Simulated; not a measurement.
# Hg11Tm3, r2SCAN: a self-consistent calculation at fixed positions

Program: an electronic-structure code (development build), plane waves with its own PAW datasets. The cell is a known structure type with other elements put in, then strained and with its atoms displaced. It was generated, and needn't be a real material.

## Input

Lengths are in Å, energies in eV and positions fractional. Keys for the starting density, mixing and convergence are left out.

```yaml
crystal:
  lattice:
    - [-2.501745, 4.919946, 7.226374]
    - [5.011052, 0.002295, 0.001058]
    - [2.506254, 4.910908, -7.218658]
  atoms:
    - { symbol: Hg, position: [0.425716, 0.141794, 0.150383] }
    - { symbol: Hg, position: [0.838287, 0.142781, 0.558449] }
    - { symbol: Hg, position: [0.570168, 0.872886, 0.845557] }
    - { symbol: Hg, position: [0.148883, 0.869774, 0.430635] }
    - { symbol: Hg, position: [0.690024, 0.336227, 0.012082] }
    - { symbol: Hg, position: [0.981924, 0.341381, 0.301867] }
    - { symbol: Hg, position: [0.304715, 0.641117, 0.987226] }
    - { symbol: Hg, position: [0.017969, 0.646473, 0.702084] }
    - { symbol: Hg, position: [0.312603, 0.50136, 0.324049] }
    - { symbol: Hg, position: [0.674958, 0.513449, 0.675461] }
    - { symbol: Hg, position: [0.493422, 0.003601, 0.496588] }
    - { symbol: Tm, position: [0.000512, 0.011363, 0.004538] }
    - { symbol: Tm, position: [0.708936, 0.713782, 0.288074] }
    - { symbol: Tm, position: [0.296779, 0.306508, 0.7216] }
kpoints:
  mp_grid: { grid: [3, 4, 3], shift: [0.5, 0.5, 0.5] }
magnetization:
  spin_polarized: false
scf:
  occupations: { method: fermi_dirac }
  lower_state_search: standard
hamiltonian:
  pseudopotentials: { kind: paw }
  xc: r2scan
basis:
  ecutwfc: 500
```

## Result

- Free energy: -190875.9575 eV per cell, -13633.9970 eV per atom (its zero depends on the PAW datasets)
- Energy extrapolated to zero smearing: -190875.4345 eV per cell
- Valence electrons: 289
- k-points at the start of the run: 18
- Spin: not polarised

Electrons near each atom are the smooth valence density's integral over a sphere (radii in Å: Hg 1.40, Tm 1.40). The spheres may overlap, only waves up to 11 Å⁻¹ are summed, and the values aren't ionic charges.

| Atom | Electrons |
|---|---|
| Hg 1 | 18.65 |
| Hg 2 | 18.63 |
| Hg 3 | 18.65 |
| Hg 4 | 18.64 |
| Hg 5 | 18.66 |
| Hg 6 | 18.66 |
| Hg 7 | 18.68 |
| Hg 8 | 18.64 |
| Hg 9 | 18.59 |
| Hg 10 | 18.60 |
| Hg 11 | 18.65 |
| Tm 12 | 20.70 |
| Tm 13 | 20.73 |
| Tm 14 | 20.74 |

Long-wave Fourier components of the smooth valence density, as its integral over the cell times exp(-iG·r), in electrons:

| h k l | d, Å | Re | Im |
|---|---|---|---|
| 1 0 0 | 8.133 | -13.2 | -1.03 |
| 0 0 1 | 8.121 | -10.0 | -1.44 |
| 1 0 -1 | 7.223 | -5.01 | 1.34 |
| 1 0 1 | 4.915 | -18.7 | -5.22 |
| 0 1 0 | 4.735 | -2.69 | -3.41 |
| 1 -1 -1 | 4.734 | 3.49 | 2.46 |
| 0 1 1 | 4.466 | -3.42 | -7.70 |
| 1 -1 0 | 4.463 | -1.28 | 3.84 |
| 2 0 -1 | 4.327 | -8.91 | -1.62 |
| 1 0 -2 | 4.322 | -11.4 | 0.63 |
| 2 0 0 | 4.067 | -3.01 | -0.45 |
| 0 0 2 | 4.061 | -1.67 | 3.52 |
| 1 1 0 | 3.800 | 0.92 | 3.66 |
| 2 -1 -1 | 3.797 | 3.53 | 0.17 |

This state isn't known to be the ground state.
